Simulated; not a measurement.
# Li6Gd2Tl4, PBE: a self-consistent calculation at fixed positions

Program: an electronic-structure code (development build), plane waves with its own PAW datasets. The cell is a known structure type with other elements put in, at an estimated volume. It was generated, and needn't be a real material.

## Input

Lengths are in Å, energies in eV and positions fractional. Keys for the starting density, mixing and convergence are left out.

```yaml
crystal:
  lattice:
    - [4.5250736, 0.0, 0.0]
    - [-4.5250736, 7.8376635, 0.0]
    - [0.0, 0.0, 7.16395625]
  atoms:
    - { symbol: Li, position: [0.3333, 0.33335, 0.647], spin: 0.0 }
    - { symbol: Li, position: [0.3333, 0.83335, 0.647], spin: 0.0 }
    - { symbol: Li, position: [0.6667, 0.16665, 0.353], spin: 0.0 }
    - { symbol: Li, position: [0.6667, 0.66665, 0.353], spin: 0.0 }
    - { symbol: Li, position: [0.0, 0.0, 0.5], spin: 0.0 }
    - { symbol: Li, position: [0.0, 0.5, 0.5], spin: 0.0 }
    - { symbol: Gd, position: [0.0, 0.0, 0.0], spin: 7.0 }
    - { symbol: Gd, position: [0.0, 0.5, 0.0], spin: -7.0 }
    - { symbol: Tl, position: [0.3333, 0.33335, 0.24492], spin: 0.0 }
    - { symbol: Tl, position: [0.3333, 0.83335, 0.24492], spin: 0.0 }
    - { symbol: Tl, position: [0.6667, 0.16665, 0.75508], spin: 0.0 }
    - { symbol: Tl, position: [0.6667, 0.66665, 0.75508], spin: 0.0 }
kpoints:
  mp_grid: { grid: [5, 3, 3], shift: [0.0, 0.0, 0.5] }
magnetization:
  spin_polarized: true
scf:
  occupations: { method: fermi_dirac }
hamiltonian:
  pseudopotentials: { kind: paw }
  xc: pbe
basis:
  ecutwfc: 420
```

## Result

- Free energy: -65671.8311 eV per cell, -5472.6526 eV per atom (its zero depends on the PAW datasets)
- Energy extrapolated to zero smearing: -65671.6875 eV per cell
- Valence electrons: 106
- k-points at the start of the run: 23
- Spin: collinear
- Total spin moment of the cell: about 0.0 μB

Electrons near each atom are the smooth valence density's integral over a sphere (radii in Å: Li 1.40, Gd 1.40, Tl 1.40). The spheres may overlap, only waves up to 11 Å⁻¹ are summed, and the values aren't ionic charges. The spin moments are the program's own, from other spheres that don't overlap.

| Atom | Electrons | Spin moment, μB |
|---|---|---|
| Li 1 | 2.80 | 0.01 |
| Li 2 | 2.80 | -0.01 |
| Li 3 | 2.80 | -0.01 |
| Li 4 | 2.80 | 0.01 |
| Li 5 | 2.64 | 0.00 |
| Li 6 | 2.64 | 0.00 |
| Gd 7 | 15.69 | 7.05 |
| Gd 8 | 15.69 | -7.05 |
| Tl 9 | 11.43 | -0.01 |
| Tl 10 | 11.43 | 0.01 |
| Tl 11 | 11.43 | 0.01 |
| Tl 12 | 11.43 | -0.01 |

Long-wave Fourier components of the smooth valence density, as its integral over the cell times exp(-iG·r), in electrons:

| h k l | d, Å | Re | Im |
|---|---|---|---|
| 0 0 1 | 7.164 | 21.6 | 0.00 |
| 0 2 0 | 3.919 | 7.58 | 0.00 |
| 1 0 0 | 3.919 | 7.59 | 0.00 |
| 1 -2 0 | 3.919 | 7.57 | 0.00 |
| 0 0 2 | 3.582 | -7.16 | 0.00 |
| 0 2 1 | 3.438 | 42.7 | 0.00 |
| 0 2 -1 | 3.438 | -0.85 | 0.00 |
| 1 0 1 | 3.438 | -0.84 | 0.00 |
| 1 0 -1 | 3.438 | 42.7 | 0.00 |
| 1 -2 1 | 3.438 | 42.7 | 0.00 |
| 1 -2 -1 | 3.438 | -0.83 | 0.00 |
| 0 2 2 | 2.644 | 41.6 | 0.00 |
| 0 2 -2 | 2.644 | 27.5 | 0.00 |
| 1 0 2 | 2.644 | 27.5 | 0.00 |

This state isn't known to be the ground state.
